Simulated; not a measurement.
# Bi4Y4Al2, PBE: a self-consistent calculation at fixed positions

Program: an electronic-structure code (development build), plane waves with its own PAW datasets. The cell is disordered. It was generated, and needn't be a real material.

## Input

Lengths are in Å, energies in eV and positions fractional. Keys for the starting density, mixing and convergence are left out.

```yaml
crystal:
  lattice:
    - [3.660135, -4.597355, -0.09961]
    - [6.060419, 1.691649, 0.407963]
    - [-1.241704, -0.440067, 8.67717]
  atoms:
    - { symbol: Bi, position: [0.813553, 0.122308, 0.481505] }
    - { symbol: Bi, position: [0.073673, 0.380637, 0.950478] }
    - { symbol: Bi, position: [0.873693, 0.706079, 0.659793] }
    - { symbol: Bi, position: [0.581309, 0.468118, 0.165959] }
    - { symbol: "Y", position: [0.636289, 0.215128, 0.829297] }
    - { symbol: "Y", position: [0.346513, 0.813155, 0.895575] }
    - { symbol: "Y", position: [0.209226, 0.276091, 0.304619] }
    - { symbol: "Y", position: [0.807995, 0.858193, 0.152002] }
    - { symbol: Al, position: [0.496727, 0.74131, 0.439038] }
    - { symbol: Al, position: [0.259797, 0.102006, 0.621545] }
kpoints:
  mp_grid: { grid: [4, 3, 2], shift: [0.5, 0.0, 0.0] }
magnetization:
  spin_polarized: false
scf:
  occupations: { method: fermi_dirac }
  lower_state_search: "off"
hamiltonian:
  pseudopotentials: { kind: paw }
  xc: pbe
basis:
  ecutwfc: 420
```

## Result

- Free energy: -66057.0943 eV per cell, -6605.7094 eV per atom (its zero depends on the PAW datasets)
- Energy extrapolated to zero smearing: -66056.9505 eV per cell
- Valence electrons: 110
- k-points at the start of the run: 12
- Spin: not polarised

Electrons near each atom are the smooth valence density's integral over a sphere (radii in Å: Bi 1.40, Y 1.40, Al 1.40). The spheres may overlap, only waves up to 11 Å⁻¹ are summed, and the values aren't ionic charges.

| Atom | Electrons |
|---|---|
| Bi 1 | 12.94 |
| Bi 2 | 12.94 |
| Bi 3 | 12.85 |
| Bi 4 | 12.98 |
| Y 5 | 8.89 |
| Y 6 | 8.81 |
| Y 7 | 8.79 |
| Y 8 | 8.81 |
| Al 9 | 1.90 |
| Al 10 | 2.03 |

Long-wave Fourier components of the smooth valence density, as its integral over the cell times exp(-iG·r), in electrons:

| h k l | d, Å | Re | Im |
|---|---|---|---|
| 0 0 1 | 8.739 | 9.76 | 0.51 |
| 0 1 0 | 5.800 | -4.83 | -9.16 |
| 1 0 0 | 5.414 | 6.18 | 17.5 |
| 1 1 0 | 5.040 | -3.58 | 6.22 |
| 0 1 -1 | 4.985 | -6.15 | -4.31 |
| 0 1 1 | 4.693 | -22.6 | 5.71 |
| 1 0 -1 | 4.677 | -6.83 | -18.1 |
| 1 1 -1 | 4.546 | -0.92 | -1.95 |
| 1 0 1 | 4.531 | -7.89 | -3.85 |
| 0 0 2 | 4.370 | 0.33 | 0.14 |
| 1 1 1 | 4.206 | -5.89 | -13.3 |
| 0 1 -2 | 3.605 | -12.8 | -12.4 |
| 1 0 -2 | 3.461 | -9.21 | 0.16 |
| 1 1 -2 | 3.458 | -3.53 | -7.29 |

This state isn't known to be the ground state.
